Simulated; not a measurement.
# Bi2Fe2O6, PBE +U: a self-consistent calculation at fixed positions

Program: an electronic-structure code (development build), plane waves with its own PAW datasets. The cell matches entry 7233675 of the Crystallography Open Database, at 0.973 times its volume per atom.

## Input

Lengths are in Å, energies in eV and positions fractional. Keys for the starting density, mixing and convergence are left out.

```yaml
crystal:
  lattice:
    - [2.76534603, 1.59658016, 4.58342297]
    - [-2.76534603, 1.59658016, 4.58342297]
    - [0.0, -3.1931504, 4.58342297]
  atoms:
    - { symbol: Bi, position: [0.0, 0.0, 0.0], spin: 0.0 }
    - { symbol: Bi, position: [0.5, 0.5, 0.5], spin: 0.0 }
    - { symbol: Fe, position: [0.22109, 0.22109, 0.22109], spin: 4.0 }
    - { symbol: Fe, position: [0.72109, 0.72109, 0.72109], spin: -4.0 }
    - { symbol: O, position: [0.3983, 0.52383, 0.93489], spin: 0.0 }
    - { symbol: O, position: [0.93489, 0.3983, 0.52383], spin: 0.0 }
    - { symbol: O, position: [0.52383, 0.93489, 0.3983], spin: 0.0 }
    - { symbol: O, position: [0.43489, 0.02383, 0.8983], spin: 0.0 }
    - { symbol: O, position: [0.02383, 0.8983, 0.43489], spin: 0.0 }
    - { symbol: O, position: [0.8983, 0.43489, 0.02383], spin: 0.0 }
kpoints:
  mp_grid: { grid: [4, 4, 4], shift: [0.5, 0.5, 0.5] }
magnetization:
  spin_polarized: true
scf:
  occupations: { method: fermi_dirac }
  lower_state_search: "off"
hamiltonian:
  pseudopotentials: { kind: paw }
  xc: pbe
  hubbard:
    projectors: all-electron-ortho-atomic
    sites:
      - { species: Fe, l: d, u_eff: 1.43 }
      - { species: O, l: p, u_eff: 2.43 }
total_charge: -1
basis:
  ecutwfc: 420
```

## Result

- Free energy: -37135.7727 eV per cell, -3713.5773 eV per atom (its zero depends on the PAW datasets)
- Energy extrapolated to zero smearing: -37135.7117 eV per cell
- Valence electrons: 99
- k-points at the start of the run: 12
- Spin: collinear
- Total spin moment of the cell: about 0.0 μB

Electrons near each atom are the smooth valence density's integral over a sphere (radii in Å: Bi 1.40, Fe 1.40, O 0.95). The spheres may overlap, only waves up to 11 Å⁻¹ are summed, and the values aren't ionic charges. The spin moments are the program's own, from other spheres that don't overlap.

| Atom | Electrons | Spin moment, μB |
|---|---|---|
| Bi 1 | 12.73 | 0.00 |
| Bi 2 | 12.73 | 0.00 |
| Fe 3 | 16.19 | 3.42 |
| Fe 4 | 16.19 | -3.42 |
| O 5 | 5.77 | 0.04 |
| O 6 | 5.77 | 0.04 |
| O 7 | 5.77 | 0.04 |
| O 8 | 5.77 | -0.04 |
| O 9 | 5.77 | -0.04 |
| O 10 | 5.77 | -0.04 |

Long-wave Fourier components of the smooth valence density, as its integral over the cell times exp(-iG·r), in electrons:

| h k l | d, Å | Re | Im |
|---|---|---|---|
| 0 1 1 | 3.930 | -10.2 | -15.8 |
| 1 0 1 | 3.930 | -10.2 | -15.8 |
| 1 1 0 | 3.930 | -10.2 | -15.8 |
| 1 1 2 | 2.793 | 26.3 | 8.31 |
| 1 2 1 | 2.793 | 26.3 | 8.31 |
| 2 1 1 | 2.793 | 26.3 | 8.31 |
| 0 1 -1 | 2.765 | 26.3 | 0.00 |
| 1 0 -1 | 2.765 | 26.3 | 0.00 |
| 1 -1 0 | 2.765 | 26.3 | 0.00 |
| 0 1 2 | 2.368 | -8.67 | 6.84 |
| 0 2 1 | 2.368 | 8.67 | -6.84 |
| 1 0 2 | 2.368 | 8.67 | -6.84 |
| 1 2 0 | 2.368 | -8.67 | 6.84 |
| 2 0 1 | 2.368 | -8.67 | 6.84 |

This state isn't known to be the ground state.
